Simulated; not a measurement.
# Cd2HgNa6, a composed functional: a self-consistent calculation at fixed positions

Program: an electronic-structure code (development build), plane waves with its own PAW datasets. The cell is a known structure type with other elements put in, at an estimated volume. It was generated, and needn't be a real material.

## Input

Lengths are in Å, energies in eV and positions fractional. Keys for the starting density, mixing and convergence are left out.

```yaml
crystal:
  lattice:
    - [0.0, 5.506071, 0.0]
    - [5.068668, -2.753036, 0.0]
    - [1.31564, 0.0, -9.278977]
  atoms:
    - { symbol: Cd, position: [0.14474, 0.28948, 0.75097] }
    - { symbol: Cd, position: [0.85526, 0.71052, 0.24903] }
    - { symbol: Hg, position: [0.0, 0.0, 0.0] }
    - { symbol: Na, position: [0.4703, 0.9406, 0.7247] }
    - { symbol: Na, position: [0.5297, 0.0594, 0.2753] }
    - { symbol: Na, position: [0.2926, 0.5852, 0.0705] }
    - { symbol: Na, position: [0.7074, 0.4148, 0.9295] }
    - { symbol: Na, position: [0.1736, 0.3472, 0.4092] }
    - { symbol: Na, position: [0.8264, 0.6528, 0.5908] }
kpoints:
  mp_grid: { grid: [4, 4, 2], shift: [0.0, 0.0, 0.0] }
magnetization:
  spin_polarized: false
scf:
  occupations: { method: fermi_dirac }
  lower_state_search: "off"
hamiltonian:
  pseudopotentials: { kind: paw }
  xc: { exchange: { pbe: 0.34, b88: 0.66 }, correlation: lyp }
basis:
  ecutwfc: 420
```

## Result

- Free energy: -39287.0217 eV per cell, -4365.2246 eV per atom (its zero depends on the PAW datasets)
- Energy extrapolated to zero smearing: -39286.9409 eV per cell
- Valence electrons: 114
- k-points at the start of the run: 14
- Spin: not polarised

Electrons near each atom are the smooth valence density's integral over a sphere (radii in Å: Cd 1.40, Hg 1.40, Na 1.40). The spheres may overlap, only waves up to 11 Å⁻¹ are summed, and the values aren't ionic charges.

| Atom | Electrons |
|---|---|
| Cd 1 | 18.81 |
| Cd 2 | 18.81 |
| Hg 3 | 18.71 |
| Na 4 | 8.26 |
| Na 5 | 8.26 |
| Na 6 | 8.28 |
| Na 7 | 8.28 |
| Na 8 | 8.25 |
| Na 9 | 8.25 |

Long-wave Fourier components of the smooth valence density, as its integral over the cell times exp(-iG·r), in electrons:

| h k l | d, Å | Re | Im |
|---|---|---|---|
| 0 0 1 | 9.279 | 17.5 | 0.00 |
| 0 1 0 | 5.019 | 0.38 | 0.00 |
| 1 -1 0 | 4.827 | 25.2 | 0.00 |
| 1 0 0 | 4.827 | 25.2 | 0.00 |
| 0 1 1 | 4.699 | 33.2 | 0.00 |
| 0 0 2 | 4.639 | -15.7 | 0.00 |
| 1 0 1 | 4.406 | 24.1 | 0.00 |
| 1 -1 -1 | 4.406 | 24.1 | 0.00 |
| 0 1 -1 | 4.176 | -13.6 | 0.00 |
| 1 0 -1 | 4.169 | -6.26 | 0.00 |
| 1 -1 1 | 4.169 | -6.26 | 0.00 |
| 0 1 2 | 3.674 | 16.3 | 0.00 |
| 1 -1 -2 | 3.464 | 9.60 | 0.00 |
| 1 0 2 | 3.464 | 9.60 | 0.00 |

This state isn't known to be the ground state.
